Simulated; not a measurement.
# Te4Se4, PBE: a self-consistent calculation at fixed positions

Program: an electronic-structure code (development build), plane waves with its own PAW datasets. The cell is a known structure type with other elements put in, at an estimated volume. It was generated, and needn't be a real material.

## Input

Lengths are in Å, energies in eV and positions fractional. Keys for the starting density, mixing and convergence are left out.

```yaml
crystal:
  lattice:
    - [-14.166177, 0.0, 0.0]
    - [0.0, -3.564122, 2.753951]
    - [0.0, 3.564122, 2.753951]
  atoms:
    - { symbol: Te, position: [0.83814, 0.94333, 0.05667] }
    - { symbol: Te, position: [0.16186, 0.05667, 0.94333] }
    - { symbol: Te, position: [0.66186, 0.44333, 0.55667] }
    - { symbol: Te, position: [0.33814, 0.55667, 0.44333] }
    - { symbol: Se, position: [0.9532, 0.1903, 0.4087] }
    - { symbol: Se, position: [0.0468, 0.4087, 0.1903] }
    - { symbol: Se, position: [0.5468, 0.6903, 0.9087] }
    - { symbol: Se, position: [0.4532, 0.9087, 0.6903] }
kpoints:
  mp_grid: { grid: [2, 4, 4], shift: [0.5, 0.5, 0.5] }
magnetization:
  spin_polarized: false
scf:
  occupations: { method: fermi_dirac, width: 0.0403 }
  lower_state_search: "off"
hamiltonian:
  pseudopotentials: { kind: paw }
  xc: pbe
basis:
  ecutwfc: 420
```

## Result

- Free energy: -49790.5802 eV per cell, -6223.8225 eV per atom (its zero depends on the PAW datasets)
- Energy extrapolated to zero smearing: -49790.5532 eV per cell
- Valence electrons: 128
- k-points at the start of the run: 6
- Spin: not polarised

Electrons near each atom are the smooth valence density's integral over a sphere (radii in Å: Te 1.40, Se 1.40). The spheres may overlap, only waves up to 11 Å⁻¹ are summed, and the values aren't ionic charges.

| Atom | Electrons |
|---|---|
| Te 1 | 14.08 |
| Te 2 | 14.08 |
| Te 3 | 14.08 |
| Te 4 | 14.08 |
| Se 5 | 15.46 |
| Se 6 | 15.46 |
| Se 7 | 15.46 |
| Se 8 | 15.46 |

Long-wave Fourier components of the smooth valence density, as its integral over the cell times exp(-iG·r), in electrons:

| h k l | d, Å | Re | Im |
|---|---|---|---|
| 2 0 0 | 7.083 | 23.4 | 0.00 |
| 1 0 1 | 4.166 | 11.6 | -36.0 |
| 1 0 -1 | 4.166 | 11.6 | 36.0 |
| 1 1 0 | 4.166 | 11.6 | -36.0 |
| 1 -1 0 | 4.166 | 11.6 | 36.0 |
| 2 0 1 | 3.712 | 8.39 | -16.3 |
| 2 0 -1 | 3.712 | -8.39 | -16.3 |
| 2 1 0 | 3.712 | -8.39 | 16.3 |
| 2 -1 0 | 3.712 | 8.39 | 16.3 |
| 0 1 -1 | 3.564 | 41.5 | 0.00 |
| 4 0 0 | 3.542 | -7.34 | 0.00 |
| 1 1 -1 | 3.456 | -36.5 | 0.00 |
| 1 -1 1 | 3.456 | 36.5 | 0.00 |
| 3 0 1 | 3.203 | -43.6 | -21.1 |

This state isn't known to be the ground state.
